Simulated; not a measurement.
# KI2PS4, r2SCAN: a self-consistent calculation at fixed positions

Program: an electronic-structure code (development build), plane waves with its own PAW datasets. The cell is a known structure type with other elements put in, at an estimated volume. It was generated, and needn't be a real material.

## Input

Lengths are in Å, energies in eV and positions fractional. Keys for the starting density, mixing and convergence are left out.

```yaml
crystal:
  lattice:
    - [-3.560555, 3.560555, 4.37593]
    - [3.560555, -3.560555, 4.37593]
    - [3.560555, 3.560555, -4.37593]
  atoms:
    - { symbol: K, position: [0.5, 0.5, 0.0] }
    - { symbol: I, position: [0.75, 0.25, 0.5] }
    - { symbol: I, position: [0.25, 0.75, 0.5] }
    - { symbol: P, position: [0.0, 0.0, 0.0] }
    - { symbol: S, position: [0.32111, 0.32111, 0.36262] }
    - { symbol: S, position: [0.67889, 0.04151, 0.0] }
    - { symbol: S, position: [0.95849, 0.95849, 0.63738] }
    - { symbol: S, position: [0.04151, 0.67889, 0.0] }
kpoints:
  mp_grid: { grid: [3, 3, 4], shift: [0.0, 0.0, 0.5] }
magnetization:
  spin_polarized: false
scf:
  occupations: { method: fermi_dirac }
  lower_state_search: "off"
hamiltonian:
  pseudopotentials: { kind: paw }
  xc: r2scan
basis:
  ecutwfc: 500
```

## Result

- Free energy: -20980.4920 eV per cell, -2622.5615 eV per atom (its zero depends on the PAW datasets)
- Energy extrapolated to zero smearing: -20980.4258 eV per cell
- Valence electrons: 72
- k-points at the start of the run: 12
- Spin: not polarised

Electrons near each atom are the smooth valence density's integral over a sphere (radii in Å: K 1.40, I 1.40, P 1.39, S 1.32). The spheres may overlap, only waves up to 11 Å⁻¹ are summed, and the values aren't ionic charges.

| Atom | Electrons |
|---|---|
| K 1 | 7.79 |
| I 2 | 15.01 |
| I 3 | 15.01 |
| P 4 | 4.83 |
| S 5 | 5.27 |
| S 6 | 5.27 |
| S 7 | 5.27 |
| S 8 | 5.27 |

Long-wave Fourier components of the smooth valence density, as its integral over the cell times exp(-iG·r), in electrons:

| h k l | d, Å | Re | Im |
|---|---|---|---|
| 0 1 0 | 5.524 | 1.37 | 0.00 |
| 0 1 -1 | 5.524 | 1.37 | 0.00 |
| 1 0 0 | 5.524 | 1.37 | 0.00 |
| 1 0 -1 | 5.524 | 1.37 | 0.00 |
| 0 0 1 | 5.035 | -14.2 | 0.00 |
| 1 -1 0 | 5.035 | -14.2 | 0.00 |
| 1 1 -1 | 4.376 | -19.3 | 0.00 |
| 1 -1 1 | 3.561 | 22.4 | 0.00 |
| 1 -1 -1 | 3.561 | 22.4 | 0.00 |
| 0 2 -1 | 3.303 | 28.6 | -9.68 |
| 1 1 0 | 3.303 | 28.6 | 9.68 |
| 1 1 -2 | 3.303 | 28.6 | 9.68 |
| 2 0 -1 | 3.303 | 28.6 | -9.68 |
| 0 1 1 | 2.993 | -5.18 | 5.60 |

This state isn't known to be the ground state.
